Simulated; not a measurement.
# Te4Au2I2, a composed functional: a self-consistent calculation at fixed positions

Program: an electronic-structure code (development build), plane waves with its own PAW datasets. The cell is disordered. It was generated, and needn't be a real material.

## Input

Lengths are in Å, energies in eV and positions fractional. Keys for the starting density, mixing and convergence are left out.

```yaml
crystal:
  lattice:
    - [6.119741, -0.175746, 0.090688]
    - [-0.877856, 7.065649, 0.235824]
    - [-1.440088, 0.159969, 6.210122]
  atoms:
    - { symbol: Te, position: [0.901313, 0.294641, 0.143548] }
    - { symbol: Te, position: [0.397628, 0.626536, 0.875832] }
    - { symbol: Te, position: [0.405449, 0.03315, 0.293806] }
    - { symbol: Te, position: [0.902109, 0.850915, 0.047885] }
    - { symbol: Au, position: [0.759475, 0.330815, 0.605347] }
    - { symbol: Au, position: [0.350637, 0.566771, 0.371981] }
    - { symbol: I, position: [0.242906, 0.172517, 0.786944] }
    - { symbol: I, position: [0.955549, 0.782524, 0.565152] }
kpoints:
  mp_grid: { grid: [3, 3, 3], shift: [0.0, 0.0, 0.5] }
magnetization:
  spin_polarized: false
scf:
  occupations: { method: fermi_dirac }
  lower_state_search: "off"
hamiltonian:
  pseudopotentials: { kind: paw }
  xc: { exchange: pbe, correlation: pbe }
basis:
  ecutwfc: 420
```

## Result

- Free energy: -69240.1501 eV per cell, -8655.0188 eV per atom (its zero depends on the PAW datasets)
- Energy extrapolated to zero smearing: -69240.0275 eV per cell
- Valence electrons: 136
- k-points at the start of the run: 14
- Spin: not polarised

Electrons near each atom are the smooth valence density's integral over a sphere (radii in Å: Te 1.40, Au 1.40, I 1.40). The spheres may overlap, only waves up to 11 Å⁻¹ are summed, and the values aren't ionic charges.

| Atom | Electrons |
|---|---|
| Te 1 | 13.80 |
| Te 2 | 13.82 |
| Te 3 | 13.82 |
| Te 4 | 13.84 |
| Au 5 | 17.54 |
| Au 6 | 17.55 |
| I 7 | 14.95 |
| I 8 | 14.94 |

Long-wave Fourier components of the smooth valence density, as its integral over the cell times exp(-iG·r), in electrons:

| h k l | d, Å | Re | Im |
|---|---|---|---|
| 0 1 0 | 7.032 | -5.56 | -1.64 |
| 0 0 1 | 6.223 | -7.36 | -0.05 |
| 1 0 0 | 5.928 | 5.75 | -7.35 |
| 1 -1 0 | 4.872 | 2.76 | -1.99 |
| 1 0 -1 | 4.804 | 6.24 | -6.86 |
| 0 1 1 | 4.792 | 14.1 | -3.95 |
| 0 1 -1 | 4.538 | 5.96 | 5.22 |
| 1 -1 -1 | 4.284 | 1.51 | -0.38 |
| 1 1 0 | 4.255 | 18.2 | 0.01 |
| 1 0 1 | 3.915 | 4.48 | 2.52 |
| 1 1 -1 | 3.711 | -8.90 | -9.76 |
| 0 2 0 | 3.516 | -17.6 | -2.69 |
| 1 -1 1 | 3.505 | 23.4 | 28.3 |
| 1 1 1 | 3.342 | -2.88 | -4.05 |

This state isn't known to be the ground state.
